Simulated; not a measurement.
# YbFe2O4F, r2SCAN: a self-consistent calculation at fixed positions

Program: an electronic-structure code (development build), plane waves with its own PAW datasets. The cell is a crystal's, with a point defect. It was generated, and needn't be a real material.

## Input

Lengths are in Å, energies in eV and positions fractional. Keys for the starting density, mixing and convergence are left out.

```yaml
crystal:
  lattice:
    - [3.773331, 0.011644, -0.045494]
    - [-1.876582, 3.17822, 0.034289]
    - [-1.993272, 1.087737, 8.556861]
  atoms:
    - { symbol: Yb, position: [0.01306, 0.007518, 0.998175] }
    - { symbol: Fe, position: [0.198097, 0.784247, 0.641745] }
    - { symbol: Fe, position: [0.76704, 0.19988, 0.356253] }
    - { symbol: O, position: [0.294941, 0.718872, 0.876238] }
    - { symbol: O, position: [0.701908, 0.292165, 0.121932] }
    - { symbol: O, position: [0.135436, 0.883739, 0.390109] }
    - { symbol: O, position: [0.880159, 0.129669, 0.610021] }
    - { symbol: F, position: [0.576658, 0.636427, 0.246445] }
kpoints:
  mp_grid: { grid: [6, 6, 2], shift: [0.0, 0.0, 0.0] }
magnetization:
  spin_polarized: false
scf:
  occupations: { method: fermi_dirac }
  lower_state_search: standard
hamiltonian:
  pseudopotentials: { kind: paw }
  xc: r2scan
basis:
  ecutwfc: 500
```

## Result

- Free energy: -25858.3800 eV per cell, -3232.2975 eV per atom (its zero depends on the PAW datasets)
- Energy extrapolated to zero smearing: -25858.1677 eV per cell
- Valence electrons: 87
- k-points at the start of the run: 40
- Spin: not polarised

Electrons near each atom are the smooth valence density's integral over a sphere (radii in Å: Yb 1.40, Fe 1.40, O 0.95, F 0.96). The spheres may overlap, only waves up to 11 Å⁻¹ are summed, and the values aren't ionic charges.

| Atom | Electrons |
|---|---|
| Yb 1 | 21.89 |
| Fe 2 | 15.34 |
| Fe 3 | 15.46 |
| O 4 | 5.65 |
| O 5 | 5.64 |
| O 6 | 5.53 |
| O 7 | 5.54 |
| F 8 | 6.68 |

Long-wave Fourier components of the smooth valence density, as its integral over the cell times exp(-iG·r), in electrons:

| h k l | d, Å | Re | Im |
|---|---|---|---|
| 0 0 1 | 8.528 | 3.21 | -6.63 |
| 0 0 2 | 4.264 | 9.53 | 0.06 |
| 1 0 0 | 3.222 | 20.7 | 1.33 |
| 1 -1 -1 | 3.221 | 22.9 | 4.69 |
| 1 0 -1 | 3.168 | -15.5 | -8.66 |
| 0 1 0 | 3.157 | 23.6 | 3.59 |
| 1 -1 0 | 3.119 | -6.62 | -0.08 |
| 0 1 1 | 3.095 | -9.07 | 2.25 |
| 1 -1 -2 | 2.918 | 21.0 | -1.86 |
| 1 0 1 | 2.880 | 27.5 | 5.85 |
| 0 0 3 | 2.843 | 33.3 | 6.10 |
| 0 1 -1 | 2.842 | 20.6 | -3.61 |
| 1 0 -2 | 2.768 | 26.3 | -2.00 |
| 0 1 2 | 2.712 | 24.9 | -2.59 |

This state isn't known to be the ground state.
